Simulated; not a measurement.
# Ag2InEr, PBE: a self-consistent calculation at fixed positions

Program: an electronic-structure code (development build), plane waves with its own PAW datasets. The cell is a crystal's, with a point defect. It was generated, and needn't be a real material.

## Input

Lengths are in Å, energies in eV and positions fractional. Keys for the starting density, mixing and convergence are left out.

```yaml
crystal:
  lattice:
    - [-0.01086, 3.48125, 3.498784]
    - [3.396168, 0.014229, 3.473695]
    - [3.403006, 3.462999, 0.007391]
  atoms:
    - { symbol: Ag, position: [0.292279, 0.211589, 0.235644] }
    - { symbol: In, position: [0.81158, 0.699155, 0.812998] }
    - { symbol: Er, position: [0.041267, 0.987115, 0.977739] }
    - { symbol: Ag, position: [0.504401, 0.507798, 0.47425] }
kpoints:
  mp_grid: { grid: [5, 5, 5], shift: [0.5, 0.5, 0.5] }
magnetization:
  spin_polarized: false
scf:
  occupations: { method: fermi_dirac }
  lower_state_search: "off"
hamiltonian:
  pseudopotentials: { kind: paw }
  xc: pbe
basis:
  ecutwfc: 420
```

## Result

- Free energy: -32865.3613 eV per cell, -8216.3403 eV per atom (its zero depends on the PAW datasets)
- Energy extrapolated to zero smearing: -32865.0675 eV per cell
- Valence electrons: 73
- k-points at the start of the run: 63
- Spin: not polarised

Electrons near each atom are the smooth valence density's integral over a sphere (radii in Å: Ag 1.40, In 1.40, Er 1.40). The spheres may overlap, only waves up to 11 Å⁻¹ are summed, and the values aren't ionic charges.

| Atom | Electrons |
|---|---|
| Ag 1 | 18.13 |
| In 2 | 11.66 |
| Er 3 | 20.12 |
| Ag 4 | 18.11 |

Long-wave Fourier components of the smooth valence density, as its integral over the cell times exp(-iG·r), in electrons:

| h k l | d, Å | Re | Im |
|---|---|---|---|
| 1 0 0 | 4.005 | 1.07 | -9.71 |
| 1 1 1 | 3.988 | -3.08 | 4.64 |
| 0 0 1 | 3.977 | 6.98 | -6.29 |
| 0 1 0 | 3.967 | 2.63 | -3.54 |
| 1 1 0 | 3.482 | 7.09 | -2.97 |
| 1 0 1 | 3.465 | 9.78 | 8.40 |
| 0 1 1 | 3.405 | 7.60 | 1.15 |
| 2 1 1 | 2.468 | 37.2 | -9.82 |
| 0 1 -1 | 2.445 | 37.9 | 2.64 |
| 1 0 -1 | 2.441 | 37.9 | -10.5 |
| 1 -1 0 | 2.430 | 36.0 | -13.0 |
| 1 2 1 | 2.428 | 38.9 | 3.21 |
| 1 1 2 | 2.427 | 36.8 | 0.87 |
| 2 1 0 | 2.103 | 1.35 | 0.30 |

This state isn't known to be the ground state.
